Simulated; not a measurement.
# KP, r2SCAN: a self-consistent calculation at fixed positions

Program: an electronic-structure code (development build), plane waves with its own PAW datasets. The cell is a known structure type with other elements put in, at an estimated volume, with no exact symmetry. It was generated, and needn't be a real material.

## Input

Lengths are in Å, energies in eV and positions fractional. Keys for the starting density, mixing and convergence are left out.

```yaml
crystal:
  lattice:
    - [0.05027935, 2.7559065, 2.83361258]
    - [2.79062374, 0.04380177, 2.84009016]
    - [2.74782893, 2.71959027, 0.08659558]
  atoms:
    - { symbol: K, position: [0.072958, 0.043974, 0.993236] }
    - { symbol: P, position: [0.513789, 0.523402, 0.489395] }
kpoints:
  mp_grid: { grid: [6, 6, 6], shift: [0.0, 0.0, 0.0] }
magnetization:
  spin_polarized: false
scf:
  occupations: { method: tetrahedron }
  lower_state_search: "off"
hamiltonian:
  pseudopotentials: { kind: paw }
  xc: r2scan
basis:
  ecutwfc: 500
```

## Result

- Free energy: -2298.3020 eV per cell, -1149.1510 eV per atom (its zero depends on the PAW datasets)
- Valence electrons: 14
- k-points at the start of the run: 112
- Spin: not polarised

Electrons near each atom are the smooth valence density's integral over a sphere (radii in Å: K 1.40, P 1.39). The spheres may overlap, only waves up to 11 Å⁻¹ are summed, and the values aren't ionic charges.

| Atom | Electrons |
|---|---|
| K 1 | 8.21 |
| P 2 | 4.26 |

Long-wave Fourier components of the smooth valence density, as its integral over the cell times exp(-iG·r), in electrons:

| h k l | d, Å | Re | Im |
|---|---|---|---|
| 1 1 1 | 3.245 | 2.15 | -3.11 |
| 0 1 0 | 3.177 | 3.15 | -1.16 |
| 1 0 0 | 3.168 | 2.80 | -2.18 |
| 0 0 1 | 3.113 | 3.31 | 0.09 |
| 1 1 0 | 2.792 | 4.94 | -3.45 |
| 0 1 1 | 2.743 | 5.87 | -1.16 |
| 1 0 1 | 2.715 | 5.57 | -1.83 |
| 1 2 1 | 1.990 | 1.90 | -2.48 |
| 2 1 1 | 1.975 | 1.43 | -2.68 |
| 1 1 2 | 1.931 | 2.41 | -1.68 |
| 1 -1 0 | 1.928 | 2.92 | -0.48 |
| 1 0 -1 | 1.925 | 2.63 | -1.35 |
| 0 1 -1 | 1.919 | 2.82 | -0.90 |
| 2 2 1 | 1.706 | 0.33 | -2.10 |

This state isn't known to be the ground state.
